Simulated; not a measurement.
# CdSbS4Li2, r2SCAN: a self-consistent calculation at fixed positions

Program: an electronic-structure code (development build), plane waves with its own PAW datasets. The cell is a known structure type with other elements put in, at an estimated volume, with no exact symmetry. It was generated, and needn't be a real material.

## Input

Lengths are in Å, energies in eV and positions fractional. Keys for the starting density, mixing and convergence are left out.

```yaml
crystal:
  lattice:
    - [-3.34473951, 3.24881704, 4.12491334]
    - [3.13217598, -3.23242583, 3.93248021]
    - [3.41471574, 3.30240206, -4.11113596]
  atoms:
    - { symbol: Cd, position: [0.00076, 0.991746, 0.996907] }
    - { symbol: Sb, position: [0.498104, 0.496672, 0.998787] }
    - { symbol: S, position: [0.461063, 0.463451, 0.600162] }
    - { symbol: S, position: [0.53071, 0.1372, 0.007136] }
    - { symbol: S, position: [0.856737, 0.86537, 0.399634] }
    - { symbol: S, position: [0.137331, 0.537626, 0.004491] }
    - { symbol: Li, position: [0.75295, 0.252881, 0.503445] }
    - { symbol: Li, position: [0.247235, 0.745803, 0.496107] }
kpoints:
  mp_grid: { grid: [4, 4, 4], shift: [0.0, 0.0, 0.0] }
magnetization:
  spin_polarized: false
scf:
  occupations: { method: tetrahedron }
  lower_state_search: "off"
hamiltonian:
  pseudopotentials: { kind: paw }
  xc: r2scan
basis:
  ecutwfc: 500
```

## Result

- Free energy: -18805.5786 eV per cell, -2350.6973 eV per atom (its zero depends on the PAW datasets)
- Valence electrons: 65
- k-points at the start of the run: 36
- Spin: not polarised

Electrons near each atom are the smooth valence density's integral over a sphere (radii in Å: Cd 1.40, Sb 1.40, S 1.32, Li 1.40). The spheres may overlap, only waves up to 11 Å⁻¹ are summed, and the values aren't ionic charges.

| Atom | Electrons |
|---|---|
| Cd 1 | 18.51 |
| Sb 2 | 13.54 |
| S 3 | 5.38 |
| S 4 | 5.48 |
| S 5 | 5.45 |
| S 6 | 5.40 |
| Li 7 | 2.80 |
| Li 8 | 2.76 |

Long-wave Fourier components of the smooth valence density, as its integral over the cell times exp(-iG·r), in electrons:

| h k l | d, Å | Re | Im |
|---|---|---|---|
| 1 0 -1 | 5.214 | 2.27 | -0.90 |
| 1 0 0 | 5.093 | 2.18 | -0.33 |
| 0 1 -1 | 5.068 | 2.38 | 0.48 |
| 0 1 0 | 4.947 | 2.25 | 0.61 |
| 0 0 1 | 4.678 | 25.3 | 0.07 |
| 1 -1 0 | 4.579 | 25.1 | -0.86 |
| 1 1 -1 | 4.024 | 14.8 | 0.44 |
| 1 -1 1 | 3.275 | 17.7 | -0.70 |
| 1 -1 -1 | 3.269 | 17.6 | -1.70 |
| 1 1 -2 | 3.105 | 25.5 | 9.24 |
| 2 0 -1 | 3.086 | 26.4 | -9.12 |
| 1 1 0 | 3.000 | 25.3 | 9.52 |
| 0 2 -1 | 2.963 | 25.2 | -6.90 |
| 1 0 -2 | 2.813 | 5.79 | -5.33 |

This state isn't known to be the ground state.
